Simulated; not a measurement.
# SiSrP2As8, PBE with spin-orbit coupling: a self-consistent calculation at fixed positions

Program: an electronic-structure code (development build), plane waves with its own PAW datasets. The cell is a known structure type with other elements put in, at an estimated volume. It was generated, and needn't be a real material.

## Input

Lengths are in Å, energies in eV and positions fractional. Keys for the starting density, mixing and convergence are left out.

```yaml
crystal:
  lattice:
    - [4.658457, 3.002676, 0.0]
    - [4.658457, -3.002676, 0.0]
    - [0.617264, 0.0, -8.687775]
  atoms:
    - { symbol: Si, position: [0.0, 0.0, 0.0] }
    - { symbol: Sr, position: [0.0, 0.0, 0.5] }
    - { symbol: P, position: [0.3665, 0.3665, 0.794] }
    - { symbol: P, position: [0.6335, 0.6335, 0.206] }
    - { symbol: As, position: [0.232, 0.232, 0.9533] }
    - { symbol: As, position: [0.768, 0.768, 0.0467] }
    - { symbol: As, position: [0.3095, 0.3095, 0.6023] }
    - { symbol: As, position: [0.6905, 0.6905, 0.3977] }
    - { symbol: As, position: [0.7283, 0.2341, 0.8132] }
    - { symbol: As, position: [0.7659, 0.2717, 0.1868] }
    - { symbol: As, position: [0.2717, 0.7659, 0.1868] }
    - { symbol: As, position: [0.2341, 0.7283, 0.8132] }
kpoints:
  mp_grid: { grid: [4, 4, 2], shift: [0.5, 0.5, 0.0] }
magnetization:
  noncollinear: true
  spin_orbit: true
scf:
  occupations: { method: cold, width: 0.05 }
hamiltonian:
  pseudopotentials: { kind: paw_fr }
  xc: pbe
total_charge: 2
basis:
  ecutwfc: 420
```

## Result

- Free energy: -44535.7873 eV per cell, -3711.3156 eV per atom (its zero depends on the PAW datasets)
- Energy extrapolated to zero smearing: -44535.7858 eV per cell
- Valence electrons: 142
- k-points at the start of the run: 12
- Spin: spinor wavefunctions, with every site's spin moment under 0.01 μB

Electrons near each atom are the smooth valence density's integral over a sphere (radii in Å: Si 1.40, Sr 1.40, P 1.39, As 1.40). The spheres may overlap, only waves up to 11 Å⁻¹ are summed, and the values aren't ionic charges.

| Atom | Electrons |
|---|---|
| Si 1 | 4.66 |
| Sr 2 | 7.99 |
| P 3 | 8.70 |
| P 4 | 8.70 |
| As 5 | 14.78 |
| As 6 | 14.78 |
| As 7 | 14.53 |
| As 8 | 14.53 |
| As 9 | 14.70 |
| As 10 | 14.70 |
| As 11 | 14.70 |
| As 12 | 14.70 |

Long-wave Fourier components of the smooth valence density, as its integral over the cell times exp(-iG·r), in electrons:

| h k l | d, Å | Re | Im |
|---|---|---|---|
| 0 0 1 | 8.688 | 23.3 | 0.00 |
| 0 1 0 | 5.044 | -2.37 | 0.00 |
| 1 0 0 | 5.044 | -2.37 | 0.00 |
| 1 1 0 | 4.647 | 14.3 | 0.00 |
| 0 1 1 | 4.437 | 29.2 | 0.00 |
| 1 0 1 | 4.437 | 29.2 | 0.00 |
| 0 0 2 | 4.344 | -3.77 | 0.00 |
| 0 1 -1 | 4.291 | -20.9 | 0.00 |
| 1 0 -1 | 4.291 | -20.9 | 0.00 |
| 1 1 1 | 4.224 | -18.9 | 0.00 |
| 1 1 -1 | 3.982 | 28.6 | 0.00 |
| 0 1 2 | 3.356 | 4.02 | 0.00 |
| 1 0 2 | 3.356 | 4.02 | 0.00 |
| 1 1 2 | 3.292 | -36.7 | 0.00 |

This state isn't known to be the ground state.
